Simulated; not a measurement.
# Cd4Au4Eu4, r2SCAN: a self-consistent calculation at fixed positions

Program: an electronic-structure code (development build), plane waves with its own PAW datasets. The cell is strained, with displaced atoms. It was generated, and needn't be a real material.

## Input

Lengths are in Å, energies in eV and positions fractional. Keys for the starting density, mixing and convergence are left out.

```yaml
crystal:
  lattice:
    - [7.67594, 0.048946, 0.161052]
    - [0.029203, 4.500929, 0.113941]
    - [0.187368, 0.222173, 8.826301]
  atoms:
    - { symbol: Cd, position: [0.157395, 0.251957, 0.048936] }
    - { symbol: Cd, position: [0.3397, 0.747617, 0.578109] }
    - { symbol: Cd, position: [0.644306, 0.246138, 0.40633] }
    - { symbol: Cd, position: [0.836119, 0.730043, 0.9392] }
    - { symbol: Au, position: [0.261781, 0.284454, 0.354722] }
    - { symbol: Au, position: [0.251067, 0.778876, 0.868363] }
    - { symbol: Au, position: [0.755539, 0.263084, 0.0971] }
    - { symbol: Au, position: [0.734335, 0.802141, 0.629524] }
    - { symbol: Eu, position: [0.045504, 0.211178, 0.705593] }
    - { symbol: Eu, position: [0.451238, 0.770341, 0.178791] }
    - { symbol: Eu, position: [0.539782, 0.270835, 0.802217] }
    - { symbol: Eu, position: [0.979383, 0.783682, 0.311586] }
kpoints:
  mp_grid: { grid: [3, 4, 2], shift: [0.5, 0.0, 0.0] }
magnetization:
  spin_polarized: false
scf:
  occupations: { method: fermi_dirac, width: 0.0887 }
  lower_state_search: standard
hamiltonian:
  pseudopotentials: { kind: paw }
  xc: r2scan
basis:
  ecutwfc: 500
```

## Result

- Free energy: -120824.9887 eV per cell, -10068.7491 eV per atom (its zero depends on the PAW datasets)
- Energy extrapolated to zero smearing: -120824.7274 eV per cell
- Valence electrons: 224
- k-points at the start of the run: 14
- Spin: not polarised

Electrons near each atom are the smooth valence density's integral over a sphere (radii in Å: Cd 1.40, Au 1.40, Eu 1.40). The spheres may overlap, only waves up to 11 Å⁻¹ are summed, and the values aren't ionic charges.

| Atom | Electrons |
|---|---|
| Cd 1 | 18.83 |
| Cd 2 | 18.81 |
| Cd 3 | 18.75 |
| Cd 4 | 18.87 |
| Au 5 | 17.89 |
| Au 6 | 17.98 |
| Au 7 | 17.94 |
| Au 8 | 17.88 |
| Eu 9 | 14.69 |
| Eu 10 | 14.68 |
| Eu 11 | 14.69 |
| Eu 12 | 14.64 |

Long-wave Fourier components of the smooth valence density, as its integral over the cell times exp(-iG·r), in electrons:

| h k l | d, Å | Re | Im |
|---|---|---|---|
| 0 0 1 | 8.812 | 8.33 | 2.77 |
| 1 0 0 | 7.670 | -3.72 | -3.88 |
| 1 0 1 | 5.909 | 18.0 | 3.13 |
| 1 0 -1 | 5.670 | 18.6 | 1.72 |
| 0 1 0 | 4.496 | 6.72 | -0.71 |
| 0 0 2 | 4.406 | 2.52 | 3.80 |
| 0 1 1 | 4.089 | -27.4 | 0.88 |
| 0 1 -1 | 3.926 | 18.7 | -9.16 |
| 1 1 0 | 3.898 | 5.47 | 1.95 |
| 1 0 2 | 3.891 | 12.0 | 9.30 |
| 1 -1 0 | 3.860 | 1.93 | 1.12 |
| 2 0 0 | 3.835 | -39.2 | -3.33 |
| 1 0 -2 | 3.754 | -5.46 | 4.33 |
| 1 1 1 | 3.653 | 0.51 | -11.4 |

This state isn't known to be the ground state.
